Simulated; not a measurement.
# CoCeSi3, HSE06: a self-consistent calculation at fixed positions

Program: an electronic-structure code (development build), plane waves with its own PAW datasets. The cell is a known structure type with other elements put in, then strained and with its atoms displaced. It was generated, and needn't be a real material.

## Input

Lengths are in Å, energies in eV and positions fractional. Keys for the starting density, mixing and convergence are left out.

```yaml
crystal:
  lattice:
    - [-0.026792, 4.276264, 0.008449]
    - [4.310171, -0.026792, -0.047212]
    - [2.195413, 2.115122, -4.856637]
  atoms:
    - { symbol: Co, position: [0.006908, 0.995311, 0.997171] }
    - { symbol: Ce, position: [0.338143, 0.331476, 0.330238] }
    - { symbol: Si, position: [0.770441, 0.779528, 0.466702] }
    - { symbol: Si, position: [0.60343, 0.097429, 0.807181] }
    - { symbol: Si, position: [0.099824, 0.605317, 0.794395] }
kpoints:
  mp_grid: { grid: [3, 3, 2], shift: [0, 0, 0] }
magnetization:
  spin_polarized: false
scf:
  occupations: { method: fermi_dirac }
hamiltonian:
  pseudopotentials: { kind: paw }
  xc: hse06
basis:
  ecutwfc: 420
```

## Result

The hybrid ran on the mesh above. Its free energy and density were then corrected to a 5×5×4 mesh, by adding the change that a PBE run showed between the two meshes.

- Free energy: -13613.8864 eV per cell, -2722.7773 eV per atom (its zero depends on the PAW datasets)
- Valence electrons: 41
- k-points at the start of the run: 10
- Spin: not polarised

Electrons near each atom are the smooth valence density's integral over a sphere (radii in Å: Co 1.39, Ce 1.40, Si 1.40). The spheres may overlap, only waves up to 11 Å⁻¹ are summed, and the values aren't ionic charges.

| Atom | Electrons |
|---|---|
| Co 1 | 17.17 |
| Ce 2 | 9.20 |
| Si 3 | 3.42 |
| Si 4 | 3.35 |
| Si 5 | 3.34 |

Long-wave Fourier components of the smooth valence density, as its integral over the cell times exp(-iG·r), in electrons:

| h k l | d, Å | Re | Im |
|---|---|---|---|
| 0 0 1 | 4.836 | 10.3 | -2.56 |
| 0 1 1 | 3.969 | 10.9 | 4.31 |
| 1 0 0 | 3.916 | 11.1 | -4.24 |
| 1 0 1 | 3.905 | 11.1 | 3.56 |
| 0 1 0 | 3.904 | 11.5 | -3.31 |
| 1 -1 0 | 3.054 | 16.2 | -1.07 |
| 1 1 1 | 3.017 | 16.1 | 0.00 |
| 0 1 2 | 2.609 | 14.9 | 1.57 |
| 1 -1 -1 | 2.604 | 9.13 | 3.16 |
| 1 0 -1 | 2.579 | 14.6 | -1.44 |
| 1 1 2 | 2.574 | 9.04 | -3.70 |
| 1 0 2 | 2.570 | 14.5 | 0.48 |
| 1 -1 1 | 2.561 | 8.96 | -4.54 |
| 0 1 -1 | 2.555 | 14.5 | -0.44 |

This state isn't known to be the ground state.
